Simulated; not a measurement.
# Au2Ga2, r2SCAN: a self-consistent calculation at fixed positions

Program: an electronic-structure code (development build), plane waves with its own PAW datasets. The cell is a known structure type with other elements put in, then strained and with its atoms displaced. It was generated, and needn't be a real material.

## Input

Lengths are in Å, energies in eV and positions fractional. Keys for the starting density, mixing and convergence are left out.

```yaml
crystal:
  lattice:
    - [1.973209, 3.45859, -0.058208]
    - [-1.929467, 3.433336, -0.01148]
    - [-0.059704, -0.051407, 5.052533]
  atoms:
    - { symbol: Au, position: [0.022621, 0.027098, 0.014275] }
    - { symbol: Au, position: [0.152228, 0.901934, 0.590403] }
    - { symbol: Ga, position: [0.30207, 0.318129, 0.263132] }
    - { symbol: Ga, position: [0.729907, 0.567792, 0.704421] }
kpoints:
  mp_grid: { grid: [5, 5, 4], shift: [0.0, 0.5, 0.5] }
magnetization:
  spin_polarized: false
scf:
  occupations: { method: gaussian, width: 0.0206 }
  lower_state_search: "off"
hamiltonian:
  pseudopotentials: { kind: paw }
  xc: r2scan
basis:
  ecutwfc: 500
```

## Result

- Free energy: -33903.8285 eV per cell, -8475.9571 eV per atom (its zero depends on the PAW datasets)
- Energy extrapolated to zero smearing: -33903.8284 eV per cell
- Valence electrons: 64
- k-points at the start of the run: 50
- Spin: not polarised

Electrons near each atom are the smooth valence density's integral over a sphere (radii in Å: Au 1.40, Ga 1.40). The spheres may overlap, only waves up to 11 Å⁻¹ are summed, and the values aren't ionic charges.

| Atom | Electrons |
|---|---|
| Au 1 | 18.44 |
| Au 2 | 18.79 |
| Ga 3 | 12.20 |
| Ga 4 | 13.09 |

Long-wave Fourier components of the smooth valence density, as its integral over the cell times exp(-iG·r), in electrons:

| h k l | d, Å | Re | Im |
|---|---|---|---|
| 0 0 1 | 5.051 | -1.63 | 6.67 |
| 1 1 0 | 3.445 | 14.8 | -11.1 |
| 1 0 0 | 3.413 | 15.9 | -12.0 |
| 0 1 0 | 3.377 | 10.4 | 0.45 |
| 1 1 -1 | 2.873 | -12.8 | -7.04 |
| 1 0 -1 | 2.869 | 18.1 | 0.17 |
| 0 1 1 | 2.821 | -9.19 | -7.84 |
| 1 1 1 | 2.820 | 18.6 | 10.1 |
| 0 1 -1 | 2.794 | 20.7 | -7.47 |
| 1 0 1 | 2.789 | -5.72 | 8.37 |
| 0 0 2 | 2.525 | -1.20 | -13.8 |
| 1 0 -2 | 2.061 | 12.7 | 2.14 |
| 1 1 -2 | 2.057 | 23.8 | 4.85 |
| 0 1 2 | 2.033 | 23.9 | 0.78 |

This state isn't known to be the ground state.
